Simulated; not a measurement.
# GaS, r2SCAN: a self-consistent calculation at fixed positions

Program: an electronic-structure code (development build), plane waves with its own PAW datasets. The cell is a known structure type with other elements put in, at an estimated volume. It was generated, and needn't be a real material.

## Input

Lengths are in Å, energies in eV and positions fractional. Keys for the starting density, mixing and convergence are left out.

```yaml
crystal:
  lattice:
    - [0.0, 2.62446, 2.62446]
    - [2.62446, 0.0, 2.62446]
    - [2.62446, 2.62446, 0.0]
  atoms:
    - { symbol: Ga, position: [0.0, 0.0, 0.0] }
    - { symbol: S, position: [0.5, 0.5, 0.5] }
kpoints:
  mp_grid: { grid: [6, 6, 6], shift: [0.0, 0.0, 0.0] }
magnetization:
  spin_polarized: false
scf:
  occupations: { method: fermi_dirac }
  lower_state_search: "off"
hamiltonian:
  pseudopotentials: { kind: paw }
  xc: r2scan
basis:
  ecutwfc: 500
```

## Result

- Free energy: -4696.8864 eV per cell, -2348.4432 eV per atom (its zero depends on the PAW datasets)
- Energy extrapolated to zero smearing: -4696.8618 eV per cell
- Valence electrons: 19
- k-points at the start of the run: 16
- Spin: not polarised

Electrons near each atom are the smooth valence density's integral over a sphere (radii in Å: Ga 1.40, S 1.32). The spheres may overlap, only waves up to 11 Å⁻¹ are summed, and the values aren't ionic charges.

| Atom | Electrons |
|---|---|
| Ga 1 | 11.96 |
| S 2 | 5.35 |

Long-wave Fourier components of the smooth valence density, as the integral over the cell of the density times exp(-iG·r), in electrons:

| h k l | d, Å | Re | Im |
|---|---|---|---|
| 0 0 1 | 3.030 | 6.42 | 0.00 |
| 0 1 0 | 3.030 | 6.42 | 0.00 |
| 1 0 0 | 3.030 | 6.42 | 0.00 |
| 1 1 1 | 3.030 | 6.42 | 0.00 |
| 0 1 1 | 2.624 | 10.4 | 0.00 |
| 1 0 1 | 2.624 | 10.4 | 0.00 |
| 1 1 0 | 2.624 | 10.4 | 0.00 |
| 0 1 -1 | 1.856 | 7.04 | 0.00 |
| 1 0 -1 | 1.856 | 7.04 | 0.00 |
| 1 1 2 | 1.856 | 7.04 | 0.00 |
| 1 2 1 | 1.856 | 7.04 | 0.00 |
| 1 -1 0 | 1.856 | 7.04 | 0.00 |
| 2 1 1 | 1.856 | 7.04 | 0.00 |
| 0 1 2 | 1.583 | 5.65 | 0.00 |

This state isn't known to be the ground state.
